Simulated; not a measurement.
# Tl3Cs3SnSi2, a composed functional: a self-consistent calculation at fixed positions

Program: an electronic-structure code (development build), plane waves with its own PAW datasets. The cell is a crystal's, with a point defect. It was generated, and needn't be a real material.

## Input

Lengths are in Å, energies in eV and positions fractional. Keys for the starting density, mixing and convergence are left out.

```yaml
crystal:
  lattice:
    - [4.160119, 7.362986, 0.084976]
    - [-4.406122, 7.505016, -0.208396]
    - [0.179785, -0.043668, 5.031269]
  atoms:
    - { symbol: Tl, position: [0.325495, 0.339644, 0.445427] }
    - { symbol: Tl, position: [0.657952, 0.656931, 0.474477] }
    - { symbol: Tl, position: [0.988724, 0.979396, 0.966949] }
    - { symbol: Cs, position: [0.539165, 0.47447, 0.942654] }
    - { symbol: Cs, position: [0.386343, 0.015318, 0.931733] }
    - { symbol: Cs, position: [0.031109, 0.535402, 0.978133] }
    - { symbol: Sn, position: [0.22693, 0.737534, 0.461095] }
    - { symbol: Si, position: [0.77978, 0.967997, 0.500088] }
    - { symbol: Si, position: [0.987838, 0.220115, 0.522727] }
kpoints:
  mp_grid: { grid: [3, 3, 4], shift: [0.5, 0.5, 0.5] }
magnetization:
  spin_polarized: false
scf:
  occupations: { method: fermi_dirac }
  lower_state_search: "off"
hamiltonian:
  pseudopotentials: { kind: paw }
  xc:
    exchange: { pbe: { weight: 1.0, kappa: 0.922, mu: 0.2054 } }
    correlation: { pbe: { weight: 1.0, beta: 0.0486 } }
basis:
  ecutwfc: 420
```

## Result

- Free energy: -58609.6496 eV per cell, -6512.1833 eV per atom (its zero depends on the PAW datasets)
- Energy extrapolated to zero smearing: -58609.5241 eV per cell
- Valence electrons: 88
- k-points at the start of the run: 18
- Spin: not polarised

Electrons near each atom are the smooth valence density's integral over a sphere (radii in Å: Tl 1.40, Cs 1.40, Sn 1.40, Si 1.40). The spheres may overlap, only waves up to 11 Å⁻¹ are summed, and the values aren't ionic charges.

| Atom | Electrons |
|---|---|
| Tl 1 | 11.29 |
| Tl 2 | 11.27 |
| Tl 3 | 11.26 |
| Cs 4 | 6.73 |
| Cs 5 | 6.71 |
| Cs 6 | 6.72 |
| Sn 7 | 12.17 |
| Si 8 | 2.75 |
| Si 9 | 2.75 |

Long-wave Fourier components of the smooth valence density, as its integral over the cell times exp(-iG·r), in electrons:

| h k l | d, Å | Re | Im |
|---|---|---|---|
| 0 1 0 | 7.514 | -5.23 | 11.1 |
| 1 1 0 | 7.430 | 8.73 | 2.66 |
| 1 0 0 | 7.308 | 0.31 | -13.1 |
| 0 0 1 | 5.022 | -9.23 | -0.06 |
| 1 2 0 | 4.347 | 16.3 | 9.66 |
| 0 1 -1 | 4.315 | 10.7 | -11.9 |
| 1 -1 0 | 4.274 | 14.4 | -2.11 |
| 1 0 1 | 4.243 | 7.89 | 7.18 |
| 2 1 0 | 4.227 | 21.8 | 2.51 |
| 1 1 -1 | 4.190 | 0.24 | -1.71 |
| 1 1 1 | 4.131 | 5.88 | 0.47 |
| 0 1 1 | 4.048 | 13.4 | -3.27 |
| 1 0 -1 | 4.042 | 13.9 | 4.22 |
| 0 2 0 | 3.757 | 3.81 | -0.80 |

This state isn't known to be the ground state.
